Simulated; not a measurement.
# Ni2FeC12, a composed functional: a self-consistent calculation at fixed positions

Program: an electronic-structure code (development build), plane waves with its own PAW datasets. The cell is disordered. It was generated, and needn't be a real material.

## Input

Lengths are in Å, energies in eV and positions fractional. Keys for the starting density, mixing and convergence are left out.

```yaml
crystal:
  lattice:
    - [5.860563, -0.828711, -0.462951]
    - [0.380843, 6.08491, 1.405015]
    - [0.311841, 0.037167, 7.01723]
  atoms:
    - { symbol: Ni, position: [0.434087, 0.872414, 0.763293] }
    - { symbol: Ni, position: [0.013878, 0.641868, 0.506984] }
    - { symbol: Fe, position: [0.664847, 0.335056, 0.835768] }
    - { symbol: C, position: [0.456481, 0.535946, 0.098287] }
    - { symbol: C, position: [0.599827, 0.433427, 0.424892] }
    - { symbol: C, position: [0.155846, 0.757115, 0.122531] }
    - { symbol: C, position: [0.20258, 0.230136, 0.257275] }
    - { symbol: C, position: [0.903411, 0.873965, 0.778615] }
    - { symbol: C, position: [0.792574, 0.937138, 0.084975] }
    - { symbol: C, position: [0.205248, 0.240419, 0.596644] }
    - { symbol: C, position: [0.120123, 0.516009, 0.902083] }
    - { symbol: C, position: [0.164627, 0.132142, 0.944984] }
    - { symbol: C, position: [0.742035, 0.077509, 0.473718] }
    - { symbol: C, position: [0.403264, 0.904913, 0.350873] }
    - { symbol: C, position: [0.868147, 0.454643, 0.172699] }
kpoints:
  mp_grid: { grid: [3, 3, 3], shift: [0.0, 0.5, 0.0] }
magnetization:
  spin_polarized: false
scf:
  occupations: { method: fermi_dirac }
  lower_state_search: "off"
hamiltonian:
  pseudopotentials: { kind: paw }
  xc: { exchange: { rpw86: 0.3, b88: 0.7 }, correlation: lyp }
basis:
  ecutwfc: 420
```

## Result

- Free energy: -19167.8941 eV per cell, -1277.8596 eV per atom (its zero depends on the PAW datasets)
- Energy extrapolated to zero smearing: -19167.5484 eV per cell
- Valence electrons: 100
- k-points at the start of the run: 14
- Spin: not polarised

Electrons near each atom are the smooth valence density's integral over a sphere (radii in Å: Ni 1.38, Fe 1.40, C 1.06). The spheres may overlap, only waves up to 11 Å⁻¹ are summed, and the values aren't ionic charges.

| Atom | Electrons |
|---|---|
| Ni 1 | 16.81 |
| Ni 2 | 16.79 |
| Fe 3 | 14.73 |
| C 4 | 2.99 |
| C 5 | 2.96 |
| C 6 | 3.00 |
| C 7 | 2.94 |
| C 8 | 2.96 |
| C 9 | 2.92 |
| C 10 | 2.94 |
| C 11 | 3.00 |
| C 12 | 2.98 |
| C 13 | 2.94 |
| C 14 | 2.94 |
| C 15 | 2.96 |

Long-wave Fourier components of the smooth valence density, as its integral over the cell times exp(-iG·r), in electrons:

| h k l | d, Å | Re | Im |
|---|---|---|---|
| 0 0 1 | 6.832 | -2.72 | 20.8 |
| 0 1 0 | 6.062 | -4.87 | 9.25 |
| 1 0 0 | 5.911 | -0.98 | -0.03 |
| 0 1 1 | 5.162 | 2.27 | -4.27 |
| 1 0 -1 | 4.500 | -9.73 | 17.1 |
| 1 0 1 | 4.440 | -16.2 | -11.0 |
| 1 -1 0 | 4.430 | -25.8 | -14.7 |
| 0 1 -1 | 4.091 | 5.68 | -17.7 |
| 1 -1 -1 | 4.063 | 4.47 | 22.1 |
| 1 1 0 | 4.058 | -1.64 | -0.34 |
| 1 1 1 | 3.734 | 22.6 | -8.14 |
| 1 -1 1 | 3.447 | 10.1 | -8.49 |
| 0 0 2 | 3.416 | -3.00 | 10.6 |
| 0 1 2 | 3.321 | -5.75 | 2.61 |

This state isn't known to be the ground state.
